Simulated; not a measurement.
# Os4B8, PBE: a self-consistent calculation at fixed positions

Program: an electronic-structure code (development build), plane waves with its own PAW datasets. The cell is a slab in vacuum. It was generated, and needn't be a real material.

## Input

Lengths are in Å, energies in eV and positions fractional. Keys for the starting density, mixing and convergence are left out.

```yaml
crystal:
  lattice:
    - [4.806232, 0.0, 0.0]
    - [0.055741, 2.93102, 0.0]
    - [0.0, 0.0, 18.136313]
  atoms:
    - { symbol: Os, position: [0.020683, 0.004913, 0.035117] }
    - { symbol: Os, position: [0.014084, 0.073377, 0.269761] }
    - { symbol: Os, position: [0.496972, 0.494552, 0.195743] }
    - { symbol: Os, position: [0.524298, 0.522606, 0.42589] }
    - { symbol: B, position: [0.805036, 0.003883, 0.148323] }
    - { symbol: B, position: [0.818881, 0.043778, 0.370322] }
    - { symbol: B, position: [0.211775, 0.012191, 0.142171] }
    - { symbol: B, position: [0.18454, 0.036042, 0.37684] }
    - { symbol: B, position: [0.326636, 0.464351, 0.084527] }
    - { symbol: B, position: [0.340727, 0.530496, 0.310883] }
    - { symbol: B, position: [0.71814, 0.503801, 0.082876] }
    - { symbol: B, position: [0.713902, 0.490429, 0.31307] }
kpoints:
  mp_grid: { grid: [4, 6, 1], shift: [0.0, 0.5, 0.0] }
magnetization:
  spin_polarized: false
scf:
  occupations: { method: fermi_dirac }
  lower_state_search: "off"
hamiltonian:
  pseudopotentials: { kind: paw }
  xc: pbe
basis:
  ecutwfc: 420
```

## Result

- Free energy: -46780.8150 eV per cell, -3898.4013 eV per atom (its zero depends on the PAW datasets)
- Energy extrapolated to zero smearing: -46780.7289 eV per cell
- Valence electrons: 88
- k-points at the start of the run: 12
- Spin: not polarised

Electrons near each atom are the smooth valence density's integral over a sphere (radii in Å: Os 1.40, B 1.15). The spheres may overlap, only waves up to 11 Å⁻¹ are summed, and the values aren't ionic charges.

| Atom | Electrons |
|---|---|
| Os 1 | 14.94 |
| Os 2 | 15.34 |
| Os 3 | 15.23 |
| Os 4 | 14.81 |
| B 5 | 3.06 |
| B 6 | 3.37 |
| B 7 | 3.22 |
| B 8 | 3.01 |
| B 9 | 3.15 |
| B 10 | 3.16 |
| B 11 | 3.03 |
| B 12 | 3.42 |

Long-wave Fourier components of the smooth valence density, as the integral over the cell of the density times exp(-iG·r), in electrons:

| h k l | d, Å | Re | Im |
|---|---|---|---|
| 0 0 1 | 18.136 | 6.93 | -58.1 |
| 0 0 2 | 9.068 | -6.30 | -0.85 |
| 0 0 3 | 6.045 | 5.34 | -10.5 |
| 1 0 0 | 4.805 | -0.07 | -0.65 |
| 1 0 1 | 4.645 | 15.6 | -0.97 |
| 1 0 -1 | 4.645 | 16.4 | -5.39 |
| 0 0 4 | 4.534 | 7.42 | 2.39 |
| 1 0 2 | 4.246 | -0.68 | -2.92 |
| 1 0 -2 | 4.246 | 3.70 | 4.02 |
| 1 0 3 | 3.762 | 24.0 | 6.49 |
| 1 0 -3 | 3.762 | 20.9 | -8.70 |
| 0 0 5 | 3.627 | 12.2 | -19.2 |
| 1 0 4 | 3.298 | 11.9 | -31.0 |
| 1 0 -4 | 3.298 | 16.4 | 27.0 |

This state isn't known to be the ground state.
